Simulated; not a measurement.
# Zr4B4, PBE: a self-consistent calculation at fixed positions

Program: an electronic-structure code (development build), plane waves with its own PAW datasets. The cell is a known structure type with other elements put in, at an estimated volume. It was generated, and needn't be a real material.

## Input

Lengths are in Å, energies in eV and positions fractional. Keys for the starting density, mixing and convergence are left out.

```yaml
crystal:
  lattice:
    - [4.356863, 0.0, 0.0]
    - [0.0, 5.785975, 0.0]
    - [0.0, 0.0, 3.649479]
  atoms:
    - { symbol: Zr, position: [0.125, 0.18, 0.25] }
    - { symbol: Zr, position: [0.875, 0.82, 0.75] }
    - { symbol: Zr, position: [0.625, 0.32, 0.75] }
    - { symbol: Zr, position: [0.375, 0.68, 0.25] }
    - { symbol: B, position: [0.64, 0.037, 0.25] }
    - { symbol: B, position: [0.36, 0.963, 0.75] }
    - { symbol: B, position: [0.14, 0.463, 0.75] }
    - { symbol: B, position: [0.86, 0.537, 0.25] }
kpoints:
  mp_grid: { grid: [4, 3, 5], shift: [0.5, 0.0, 0.0] }
magnetization:
  spin_polarized: false
scf:
  occupations: { method: gaussian, width: 0.0677 }
  lower_state_search: "off"
hamiltonian:
  pseudopotentials: { kind: paw }
  xc: pbe
basis:
  ecutwfc: 420
```

## Result

- Free energy: -17358.9399 eV per cell, -2169.8675 eV per atom (its zero depends on the PAW datasets)
- Energy extrapolated to zero smearing: -17358.9364 eV per cell
- Valence electrons: 60
- k-points at the start of the run: 12
- Spin: not polarised

Electrons near each atom are the smooth valence density's integral over a sphere (radii in Å: Zr 1.40, B 1.15). The spheres may overlap, only waves up to 11 Å⁻¹ are summed, and the values aren't ionic charges.

| Atom | Electrons |
|---|---|
| Zr 1 | 10.68 |
| Zr 2 | 10.68 |
| Zr 3 | 10.68 |
| Zr 4 | 10.68 |
| B 5 | 3.08 |
| B 6 | 3.08 |
| B 7 | 3.08 |
| B 8 | 3.08 |

Long-wave Fourier components of the smooth valence density, as the integral over the cell of the density times exp(-iG·r), in electrons:

| h k l | d, Å | Re | Im |
|---|---|---|---|
| 1 1 0 | 3.481 | 4.28 | 0.00 |
| 1 -1 0 | 3.481 | 4.28 | 0.00 |
| 0 2 0 | 2.893 | -9.90 | 0.00 |
| 1 0 1 | 2.798 | -11.4 | 0.00 |
| 1 0 -1 | 2.798 | 11.4 | 0.00 |
| 1 1 1 | 2.519 | -11.5 | 0.00 |
| 1 1 -1 | 2.519 | 11.5 | 0.00 |
| 1 -1 1 | 2.519 | 11.5 | 0.00 |
| 1 -1 -1 | 2.519 | -11.5 | 0.00 |
| 1 2 0 | 2.410 | -8.33 | 0.00 |
| 1 -2 0 | 2.410 | 8.33 | 0.00 |
| 0 2 1 | 2.267 | -13.8 | 0.00 |
| 0 2 -1 | 2.267 | 13.8 | 0.00 |
| 2 0 0 | 2.178 | -0.85 | 0.00 |

This state isn't known to be the ground state.
